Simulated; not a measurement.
# Mn3Cr3As3, a composed functional: a self-consistent calculation at fixed positions

Program: an electronic-structure code (development build), plane waves with its own PAW datasets. The cell is a known structure type with other elements put in, at an estimated volume. It was generated, and needn't be a real material.

## Input

Lengths are in Å, energies in eV and positions fractional. Keys for the starting density, mixing and convergence are left out.

```yaml
crystal:
  lattice:
    - [6.185487, 0.0, 0.0]
    - [-3.092744, 5.356792, 0.0]
    - [0.0, 0.0, 3.703994]
  atoms:
    - { symbol: Mn, position: [0.2515, 0.0, 0.0] }
    - { symbol: Mn, position: [0.7485, 0.7485, 0.0] }
    - { symbol: Mn, position: [0.0, 0.2515, 0.0] }
    - { symbol: Cr, position: [0.5729, 0.0, 0.5] }
    - { symbol: Cr, position: [0.4271, 0.4271, 0.5] }
    - { symbol: Cr, position: [0.0, 0.5729, 0.5] }
    - { symbol: As, position: [0.0, 0.0, 0.5] }
    - { symbol: As, position: [0.3333, 0.6667, 0.0] }
    - { symbol: As, position: [0.6667, 0.3333, 0.0] }
kpoints:
  mp_grid: { grid: [4, 4, 5], shift: [0.0, 0.0, 0.5] }
magnetization:
  spin_polarized: false
scf:
  occupations: { method: fermi_dirac, width: 0.0298 }
  lower_state_search: "off"
hamiltonian:
  pseudopotentials: { kind: paw }
  xc: { exchange: r2scan, correlation: pbesol }
basis:
  ecutwfc: 500
```

## Result

- Free energy: -36489.4307 eV per cell, -4054.3812 eV per atom (its zero depends on the PAW datasets)
- Energy extrapolated to zero smearing: -36489.4137 eV per cell
- Valence electrons: 132
- k-points at the start of the run: 21
- Spin: not polarised

Electrons near each atom are the smooth valence density's integral over a sphere (radii in Å: Mn 1.40, Cr 1.40, As 1.40). The spheres may overlap, only waves up to 11 Å⁻¹ are summed, and the values aren't ionic charges.

| Atom | Electrons |
|---|---|
| Mn 1 | 14.97 |
| Mn 2 | 14.97 |
| Mn 3 | 14.97 |
| Cr 4 | 13.32 |
| Cr 5 | 13.32 |
| Cr 6 | 13.32 |
| As 7 | 14.69 |
| As 8 | 14.68 |
| As 9 | 14.68 |

Long-wave Fourier components of the smooth valence density, as its integral over the cell times exp(-iG·r), in electrons:

| h k l | d, Å | Re | Im |
|---|---|---|---|
| 0 1 0 | 5.357 | 3.35 | 0.00 |
| 1 0 0 | 5.357 | 3.35 | 0.00 |
| 1 -1 0 | 5.357 | 3.34 | 0.00 |
| 0 0 1 | 3.704 | 14.7 | 0.00 |
| 1 1 0 | 3.093 | 8.55 | -5.53 |
| 2 -1 0 | 3.093 | 8.55 | 5.53 |
| 1 -2 0 | 3.093 | 8.55 | -5.53 |
| 0 1 1 | 3.047 | -2.49 | 0.00 |
| 0 1 -1 | 3.047 | -2.49 | 0.00 |
| 1 0 1 | 3.047 | -2.49 | 0.00 |
| 1 0 -1 | 3.047 | -2.49 | 0.00 |
| 1 -1 1 | 3.047 | -2.50 | 0.00 |
| 1 -1 -1 | 3.047 | -2.50 | 0.00 |
| 0 2 0 | 2.678 | 9.44 | 0.00 |

This state isn't known to be the ground state.
